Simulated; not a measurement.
# Ge4Au4Y4, PBE: a self-consistent calculation at fixed positions

Program: an electronic-structure code (development build), plane waves with its own PAW datasets. The cell is a slab in vacuum. It was generated, and needn't be a real material.

## Input

Lengths are in Å, energies in eV and positions fractional. Keys for the starting density, mixing and convergence are left out.

```yaml
crystal:
  lattice:
    - [7.476209, 0.0, 0.0]
    - [-0.112036, 7.447709, 0.0]
    - [0.0, 0.0, 13.460772]
  atoms:
    - { symbol: Ge, position: [0.582582, 0.818376, 0.082228] }
    - { symbol: Ge, position: [0.101242, 0.830899, 0.227169] }
    - { symbol: Ge, position: [0.917493, 0.327548, 0.083753] }
    - { symbol: Ge, position: [0.411057, 0.368115, 0.242164] }
    - { symbol: Au, position: [0.594695, 0.211987, 0.073264] }
    - { symbol: Au, position: [0.072595, 0.224335, 0.236601] }
    - { symbol: Au, position: [0.911203, 0.751258, 0.070882] }
    - { symbol: Au, position: [0.42545, 0.758578, 0.23938] }
    - { symbol: "Y", position: [0.238755, 0.018515, 0.078113] }
    - { symbol: "Y", position: [0.739982, 0.059852, 0.25405] }
    - { symbol: "Y", position: [0.224751, 0.526195, 0.088774] }
    - { symbol: "Y", position: [0.786895, 0.52639, 0.235579] }
kpoints:
  mp_grid: { grid: [3, 3, 1], shift: [0.5, 0.5, 0.0] }
magnetization:
  spin_polarized: false
scf:
  occupations: { method: fermi_dirac }
  lower_state_search: "off"
hamiltonian:
  pseudopotentials: { kind: paw }
  xc: pbe
basis:
  ecutwfc: 420
```

## Result

- Free energy: -85172.4234 eV per cell, -7097.7019 eV per atom (its zero depends on the PAW datasets)
- Energy extrapolated to zero smearing: -85172.2984 eV per cell
- Valence electrons: 176
- k-points at the start of the run: 5
- Spin: not polarised

Electrons near each atom are the smooth valence density's integral over a sphere (radii in Å: Ge 1.40, Au 1.40, Y 1.40). The spheres may overlap, only waves up to 11 Å⁻¹ are summed, and the values aren't ionic charges.

| Atom | Electrons |
|---|---|
| Ge 1 | 12.95 |
| Ge 2 | 13.05 |
| Ge 3 | 13.11 |
| Ge 4 | 12.81 |
| Au 5 | 17.82 |
| Au 6 | 17.96 |
| Au 7 | 17.94 |
| Au 8 | 17.94 |
| Y 9 | 8.90 |
| Y 10 | 8.79 |
| Y 11 | 8.92 |
| Y 12 | 8.86 |

Long-wave Fourier components of the smooth valence density, as its integral over the cell times exp(-iG·r), in electrons:

| h k l | d, Å | Re | Im |
|---|---|---|---|
| 0 0 1 | 13.461 | 81.3 | -125 |
| 1 0 0 | 7.475 | 3.63 | 1.55 |
| 0 1 0 | 7.448 | 4.34 | 1.35 |
| 0 0 2 | 6.730 | -34.0 | -76.5 |
| 1 0 1 | 6.535 | -2.90 | 8.54 |
| 1 0 -1 | 6.535 | 10.1 | 12.6 |
| 0 1 1 | 6.517 | 3.66 | 0.63 |
| 0 1 -1 | 6.517 | 2.96 | 3.90 |
| 1 -1 0 | 5.316 | -6.20 | 4.86 |
| 1 1 0 | 5.237 | 1.84 | -3.40 |
| 1 0 2 | 5.002 | 7.19 | 16.0 |
| 1 0 -2 | 5.002 | -5.67 | 24.8 |
| 0 1 2 | 4.994 | 5.07 | -0.48 |
| 0 1 -2 | 4.994 | -0.04 | 2.78 |

This state isn't known to be the ground state.
